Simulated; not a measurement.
# LiP2Ni2MnAuSb, BLYP: a self-consistent calculation at fixed positions

Program: an electronic-structure code (development build), plane waves with its own PAW datasets. The cell is a stack of two films. It was generated, and needn't be a real material.

## Input

Lengths are in Å, energies in eV and positions fractional. Keys for the starting density, mixing and convergence are left out.

```yaml
crystal:
  lattice:
    - [3.949915, 0.09033, -0.051662]
    - [2.071875, 4.514365, -0.052629]
    - [-0.095772, -0.046302, 7.553437]
  atoms:
    - { symbol: Li, position: [0.134607, 0.632014, 0.402274] }
    - { symbol: P, position: [0.465925, 0.952959, 0.231666] }
    - { symbol: P, position: [0.68353, 0.565275, 0.116108] }
    - { symbol: Ni, position: [0.285864, 0.344774, 0.062457] }
    - { symbol: Ni, position: [0.869055, 0.192431, 0.285954] }
    - { symbol: Mn, position: [0.269219, 0.661862, 0.86902] }
    - { symbol: Au, position: [0.941259, 0.31876, 0.767192] }
    - { symbol: Sb, position: [0.603717, 0.994573, 0.633323] }
kpoints:
  mp_grid: { grid: [5, 4, 3], shift: [0.5, 0.5, 0.0] }
magnetization:
  spin_polarized: false
scf:
  occupations: { method: fermi_dirac }
  lower_state_search: "off"
hamiltonian:
  pseudopotentials: { kind: paw }
  xc: blyp
basis:
  ecutwfc: 420
```

## Result

- Free energy: -37002.9906 eV per cell, -4625.3738 eV per atom (its zero depends on the PAW datasets)
- Energy extrapolated to zero smearing: -37002.8459 eV per cell
- Valence electrons: 98
- k-points at the start of the run: 30
- Spin: not polarised

Electrons near each atom are the smooth valence density's integral over a sphere (radii in Å: Li 1.40, P 1.39, Ni 1.38, Mn 1.40, Au 1.40, Sb 1.40). The spheres may overlap, only waves up to 11 Å⁻¹ are summed, and the values aren't ionic charges.

| Atom | Electrons |
|---|---|
| Li 1 | 2.65 |
| P 2 | 5.28 |
| P 3 | 5.51 |
| Ni 4 | 18.28 |
| Ni 5 | 17.98 |
| Mn 6 | 14.59 |
| Au 7 | 18.04 |
| Sb 8 | 13.17 |

Long-wave Fourier components of the smooth valence density, as its integral over the cell times exp(-iG·r), in electrons:

| h k l | d, Å | Re | Im |
|---|---|---|---|
| 0 0 1 | 7.551 | 15.8 | 5.89 |
| 0 1 0 | 4.466 | -6.07 | -26.5 |
| 0 1 -1 | 3.863 | -10.4 | 1.16 |
| 0 1 1 | 3.825 | -32.4 | -8.14 |
| 0 0 2 | 3.776 | -20.0 | -1.10 |
| 1 1 0 | 3.670 | 2.95 | 0.73 |
| 1 0 0 | 3.552 | 7.73 | -3.74 |
| 1 1 -1 | 3.338 | -2.73 | 12.3 |
| 1 1 1 | 3.265 | 2.09 | -1.02 |
| 1 0 -1 | 3.237 | -5.67 | -21.9 |
| 1 0 1 | 3.192 | 2.36 | -24.5 |
| 0 1 -2 | 2.899 | 1.44 | 20.4 |
| 0 1 2 | 2.867 | -16.5 | 5.30 |
| 1 1 -2 | 2.670 | -23.5 | -5.41 |

This state isn't known to be the ground state.
